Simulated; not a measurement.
# F6PtCs2, revPBE0: a self-consistent calculation at fixed positions

Program: an electronic-structure code (development build), plane waves with its own PAW datasets. The cell is a known structure type with other elements put in, at an estimated volume. It was generated, and needn't be a real material.

## Input

Lengths are in Å, energies in eV and positions fractional. Keys for the starting density, mixing and convergence are left out.

```yaml
crystal:
  lattice:
    - [0.0, 4.51584, 4.51584]
    - [4.51584, 0.0, 4.51584]
    - [4.51584, 4.51584, 0.0]
  atoms:
    - { symbol: F, position: [0.79, 0.21, 0.21] }
    - { symbol: F, position: [0.21, 0.79, 0.21] }
    - { symbol: F, position: [0.21, 0.79, 0.79] }
    - { symbol: F, position: [0.79, 0.21, 0.79] }
    - { symbol: F, position: [0.21, 0.21, 0.79] }
    - { symbol: F, position: [0.79, 0.79, 0.21] }
    - { symbol: Pt, position: [0.0, 0.0, 0.0] }
    - { symbol: Cs, position: [0.25, 0.25, 0.25] }
    - { symbol: Cs, position: [0.75, 0.75, 0.75] }
kpoints:
  mp_grid: { grid: [2, 2, 2], shift: [0, 0, 0] }
magnetization:
  spin_polarized: false
scf:
  occupations: { method: fermi_dirac }
hamiltonian:
  pseudopotentials: { kind: paw }
  xc: revpbe0
basis:
  ecutwfc: 420
```

## Result

The hybrid ran on the mesh above. Its free energy and density were then corrected to a 4×4×4 mesh, by adding the change that a revPBE run showed between the two meshes.

- Free energy: -28748.8473 eV per cell, -3194.3164 eV per atom (its zero depends on the PAW datasets)
- Valence electrons: 78
- k-points at the start of the run: 3
- Spin: not polarised

Electrons near each atom are the smooth valence density's integral over a sphere (radii in Å: F 0.96, Pt 1.40, Cs 1.40). The spheres may overlap, only waves up to 11 Å⁻¹ are summed, and the values aren't ionic charges.

| Atom | Electrons |
|---|---|
| F 1 | 6.78 |
| F 2 | 6.78 |
| F 3 | 6.78 |
| F 4 | 6.78 |
| F 5 | 6.78 |
| F 6 | 6.78 |
| Pt 7 | 18.05 |
| Cs 8 | 6.71 |
| Cs 9 | 6.71 |

Long-wave Fourier components of the smooth valence density, as the integral over the cell of the density times exp(-iG·r), in electrons:

| h k l | d, Å | Re | Im |
|---|---|---|---|
| 0 0 1 | 5.214 | 24.4 | 0.00 |
| 0 1 0 | 5.214 | 24.4 | 0.00 |
| 1 0 0 | 5.214 | 24.4 | 0.00 |
| 1 1 1 | 5.214 | 24.4 | 0.00 |
| 0 1 1 | 4.516 | 17.5 | 0.00 |
| 1 0 1 | 4.516 | 17.5 | 0.00 |
| 1 1 0 | 4.516 | 17.5 | 0.00 |
| 0 1 -1 | 3.193 | 9.33 | 0.00 |
| 1 0 -1 | 3.193 | 9.33 | 0.00 |
| 1 1 2 | 3.193 | 9.33 | 0.00 |
| 1 -1 0 | 3.193 | 9.33 | 0.00 |
| 1 2 1 | 3.193 | 9.33 | 0.00 |
| 2 1 1 | 3.193 | 9.33 | 0.00 |
| 0 1 2 | 2.723 | 7.68 | 0.00 |

This state isn't known to be the ground state.
